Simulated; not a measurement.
# Sb2Ni2Sm, PBE +U with spin-orbit coupling: a self-consistent calculation at fixed positions

Program: an electronic-structure code (development build), plane waves with its own PAW datasets. The cell is strained, with displaced atoms. It was generated, and needn't be a real material.

## Input

Lengths are in Å, energies in eV and positions fractional. Keys for the starting density, mixing and convergence are left out.

```yaml
crystal:
  lattice:
    - [-5.8e-05, 4.148573, 0.019182]
    - [4.120175, -5.8e-05, -0.020464]
    - [2.08361, 2.05218, -4.804619]
  atoms:
    - { symbol: Sb, position: [0.389761, 0.359056, 0.240912] }
    - { symbol: Sb, position: [0.654843, 0.712416, 0.722903] }
    - { symbol: Ni, position: [0.777664, 0.286657, 0.450354] }
    - { symbol: Ni, position: [0.311963, 0.761044, 0.529053] }
    - { symbol: Sm, position: [0.03529, 0.02282, 0.958357] }
kpoints:
  mp_grid: { grid: [5, 5, 4], shift: [0.0, 0.5, 0.5] }
magnetization:
  noncollinear: true
  spin_orbit: true
scf:
  occupations: { method: fermi_dirac }
hamiltonian:
  pseudopotentials: { kind: paw_fr }
  xc: pbe
  hubbard:
    projectors: all-electron-ortho-atomic
    sites: [{ species: Ni, l: d, u_eff: 7.14 }]
basis:
  ecutwfc: 420
```

## Result

- Free energy: -32897.0732 eV per cell, -6579.4146 eV per atom (its zero depends on the PAW datasets)
- Energy extrapolated to zero smearing: -32896.8922 eV per cell
- Valence electrons: 82
- k-points at the start of the run: 50
- Spin: spinor wavefunctions, with every site's spin moment under 0.01 μB

Electrons near each atom are the smooth valence density's integral over a sphere (radii in Å: Sb 1.40, Ni 1.38, Sm 1.40). The spheres may overlap, only waves up to 11 Å⁻¹ are summed, and the values aren't ionic charges.

| Atom | Electrons |
|---|---|
| Sb 1 | 13.69 |
| Sb 2 | 14.00 |
| Ni 3 | 18.48 |
| Ni 4 | 18.60 |
| Sm 5 | 13.86 |

Eigenvalues of the Hubbard occupation matrices (spin and orbital together):

- Ni 3 3d: 0.90 0.90 0.91 0.91 0.92 0.92 0.94 0.94 0.95 0.95
- Ni 4 3d: 0.90 0.90 0.91 0.91 0.92 0.92 0.94 0.94 0.95 0.95

Long-wave Fourier components of the smooth valence density, as its integral over the cell times exp(-iG·r), in electrons:

| h k l | d, Å | Re | Im |
|---|---|---|---|
| 0 0 1 | 4.804 | -20.7 | 1.00 |
| 1 0 0 | 3.821 | -6.86 | 0.56 |
| 0 1 1 | 3.800 | -12.7 | 3.73 |
| 1 0 1 | 3.796 | 6.15 | -1.46 |
| 0 1 0 | 3.773 | -1.08 | 0.95 |
| 1 1 1 | 2.923 | -0.13 | 4.47 |
| 1 -1 0 | 2.923 | -1.53 | 4.29 |
| 1 0 -1 | 2.546 | 14.6 | -5.14 |
| 0 1 2 | 2.541 | 25.1 | 2.49 |
| 1 0 2 | 2.524 | 4.07 | 5.31 |
| 0 1 -1 | 2.516 | 27.6 | -9.15 |
| 1 -1 -1 | 2.512 | 34.5 | -7.36 |
| 1 1 2 | 2.498 | 31.3 | -5.87 |
| 1 1 0 | 2.497 | 24.1 | -11.0 |

A later search on this cell and these settings reached a state 698 meV per atom lower, so the state above isn't the ground state. An open f shell has many self-consistent states, and a run often ends in a higher one.
